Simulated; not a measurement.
# H4Br6O6Mo2CsCrSe7, a composed functional: a self-consistent calculation at fixed positions

Program: an electronic-structure code (development build), plane waves with its own PAW datasets. The cell is a stack of two films. It was generated, and needn't be a real material.

## Input

Lengths are in Å, energies in eV and positions fractional. Keys for the starting density, mixing and convergence are left out.

```yaml
crystal:
  lattice:
    - [7.187746, 0.012447, 0.022779]
    - [-0.017817, -10.271725, -0.05601]
    - [0.027878, 0.04789, 8.891342]
  atoms:
    - { symbol: H, position: [0.198265, 0.247486, 0.225092] }
    - { symbol: H, position: [0.684253, 0.555304, 0.096395] }
    - { symbol: H, position: [0.195122, 0.051683, 0.129332] }
    - { symbol: H, position: [0.684741, 0.762178, 0.195961] }
    - { symbol: Br, position: [0.332331, 0.356529, 0.27449] }
    - { symbol: Br, position: [0.839145, 0.441014, 0.047906] }
    - { symbol: Br, position: [0.345143, 0.944633, 0.054935] }
    - { symbol: Br, position: [0.837485, 0.866687, 0.262298] }
    - { symbol: O, position: [0.347732, 0.083437, 0.369529] }
    - { symbol: O, position: [0.857317, 0.575825, 0.367661] }
    - { symbol: O, position: [0.642293, 0.160561, 0.153032] }
    - { symbol: O, position: [0.135462, 0.646366, 0.159836] }
    - { symbol: O, position: [0.060982, 0.154606, 0.158765] }
    - { symbol: O, position: [0.564745, 0.653013, 0.162162] }
    - { symbol: Mo, position: [0.384125, 0.165903, 0.138344] }
    - { symbol: Mo, position: [0.903758, 0.639237, 0.191465] }
    - { symbol: Cs, position: [0.983311, 0.275641, 0.500931] }
    - { symbol: Cr, position: [0.484083, 0.687732, 0.504739] }
    - { symbol: Br, position: [0.608704, 0.540469, 0.828279] }
    - { symbol: Br, position: [0.442783, 0.047538, 0.722493] }
    - { symbol: Se, position: [0.773924, 0.667109, 0.67258] }
    - { symbol: Se, position: [0.260648, 0.157101, 0.869674] }
    - { symbol: Se, position: [0.353544, 0.524828, 0.686925] }
    - { symbol: Se, position: [0.713069, 0.017217, 0.839046] }
    - { symbol: Se, position: [0.763737, 0.374278, 0.88164] }
    - { symbol: Se, position: [0.296601, 0.885723, 0.649757] }
    - { symbol: Se, position: [0.485683, 0.16332, 0.513659] }
kpoints:
  mp_grid: { grid: [3, 2, 2], shift: [0.0, 0.5, 0.0] }
magnetization:
  spin_polarized: false
scf:
  occupations: { method: fermi_dirac }
  lower_state_search: "off"
hamiltonian:
  pseudopotentials: { kind: paw }
  xc: { exchange: slater, correlation: lyp }
basis:
  ecutwfc: 420
```

## Result

- Free energy: -74977.1481 eV per cell, -2776.9314 eV per atom (its zero depends on the PAW datasets)
- Energy extrapolated to zero smearing: -74976.8094 eV per cell
- Valence electrons: 245
- k-points at the start of the run: 6
- Spin: not polarised

Electrons near each atom are the smooth valence density's integral over a sphere (radii in Å: H 0.66, Br 1.40, O 0.95, Mo 1.40, Cs 1.40, Cr 1.40, Se 1.40). The spheres may overlap, only waves up to 11 Å⁻¹ are summed, and the values aren't ionic charges.

| Atom | Electrons |
|---|---|
| H 1 | 0.73 |
| H 2 | 0.64 |
| H 3 | 0.66 |
| H 4 | 0.62 |
| Br 5 | 6.35 |
| Br 6 | 7.92 |
| Br 7 | 6.24 |
| Br 8 | 6.13 |
| O 9 | 5.53 |
| O 10 | 5.62 |
| O 11 | 5.45 |
| O 12 | 5.66 |
| O 13 | 5.42 |
| O 14 | 5.42 |
| Mo 15 | 13.22 |
| Mo 16 | 14.02 |
| Cs 17 | 6.64 |
| Cr 18 | 12.82 |
| Br 19 | 6.72 |
| Br 20 | 7.02 |
| Se 21 | 14.96 |
| Se 22 | 15.23 |
| Se 23 | 15.02 |
| Se 24 | 14.93 |
| Se 25 | 16.35 |
| Se 26 | 15.20 |
| Se 27 | 15.37 |

Long-wave Fourier components of the smooth valence density, as its integral over the cell times exp(-iG·r), in electrons:

| h k l | d, Å | Re | Im |
|---|---|---|---|
| 0 1 0 | 10.271 | 1.48 | -10.6 |
| 0 0 1 | 8.891 | 3.62 | 17.8 |
| 1 0 0 | 7.188 | -43.2 | 1.46 |
| 0 1 -1 | 6.758 | 7.13 | -27.7 |
| 0 1 1 | 6.686 | 1.92 | -20.2 |
| 1 -1 0 | 5.898 | 0.46 | -42.3 |
| 1 1 0 | 5.880 | -41.6 | -23.1 |
| 1 0 1 | 5.607 | 16.4 | -8.62 |
| 1 0 -1 | 5.572 | 22.5 | 40.2 |
| 0 2 0 | 5.136 | 0.47 | -62.5 |
| 1 -1 1 | 4.941 | -17.0 | -18.4 |
| 1 1 -1 | 4.907 | -16.9 | -22.0 |
| 1 1 1 | 4.902 | 14.0 | 20.4 |
| 1 -1 -1 | 4.890 | 10.4 | -8.99 |

This state isn't known to be the ground state.
